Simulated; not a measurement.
# C2Rb2Pd, PBE0: a self-consistent calculation at fixed positions

Program: an electronic-structure code (development build), plane waves with its own PAW datasets. The cell is strained, with displaced atoms. It was generated, and needn't be a real material.

## Input

Lengths are in Å, energies in eV and positions fractional. Keys for the starting density, mixing and convergence are left out.

```yaml
crystal:
  lattice:
    - [2.528174, 4.864341, 0.003853]
    - [-2.719589, 4.974854, 0.02864]
    - [-0.024467, 0.018518, 5.556158]
  atoms:
    - { symbol: C, position: [0.006484, 0.00586, 0.374883] }
    - { symbol: C, position: [0.975308, 0.003976, 0.625176] }
    - { symbol: Rb, position: [0.322836, 0.337706, 0.295344] }
    - { symbol: Rb, position: [0.685511, 0.666748, 0.729312] }
    - { symbol: Pd, position: [0.960142, 0.021433, 0.988813], spin: 1.0 }
kpoints:
  mp_grid: { grid: [2, 2, 2], shift: [0, 0, 0] }
magnetization:
  spin_polarized: true
scf:
  occupations: { method: cold, width: 0.1129 }
hamiltonian:
  pseudopotentials: { kind: paw }
  xc: pbe0
basis:
  ecutwfc: 420
```

## Result

The hybrid ran on the mesh above. Its free energy and density were then corrected to a 4×4×3 mesh, by adding the change that a PBE run showed between the two meshes.

- Free energy: -14015.2695 eV per cell, -2803.0539 eV per atom (its zero depends on the PAW datasets)
- Valence electrons: 44
- k-points at the start of the run: 8
- Spin: collinear, with every site's spin moment under 0.01 μB

Electrons near each atom are the smooth valence density's integral over a sphere (radii in Å: C 1.06, Rb 1.40, Pd 1.40). The spheres may overlap, only waves up to 11 Å⁻¹ are summed, and the values aren't ionic charges.

| Atom | Electrons |
|---|---|
| C 1 | 3.86 |
| C 2 | 3.92 |
| Rb 3 | 7.46 |
| Rb 4 | 7.46 |
| Pd 5 | 17.43 |

Long-wave Fourier components of the smooth valence density, as its integral over the cell times exp(-iG·r), in electrons:

| h k l | d, Å | Re | Im |
|---|---|---|---|
| 0 0 1 | 5.556 | 8.04 | 1.33 |
| 1 1 0 | 4.916 | 14.7 | 2.24 |
| 0 1 0 | 4.707 | 15.1 | -2.14 |
| 1 0 0 | 4.552 | 15.7 | 4.19 |
| 1 1 1 | 3.693 | 18.5 | 1.26 |
| 1 1 -1 | 3.670 | 2.68 | 0.25 |
| 0 1 1 | 3.611 | 1.79 | -0.04 |
| 0 1 -1 | 3.572 | 18.7 | -1.96 |
| 1 0 -1 | 3.529 | 19.2 | 2.67 |
| 1 0 1 | 3.513 | 0.21 | 4.70 |
| 1 2 0 | 2.831 | 22.9 | -0.64 |
| 0 0 2 | 2.778 | 4.10 | 2.65 |
| 2 1 0 | 2.730 | 21.1 | 3.70 |
| 1 -1 0 | 2.622 | 20.1 | 4.13 |

This state isn't known to be the ground state.
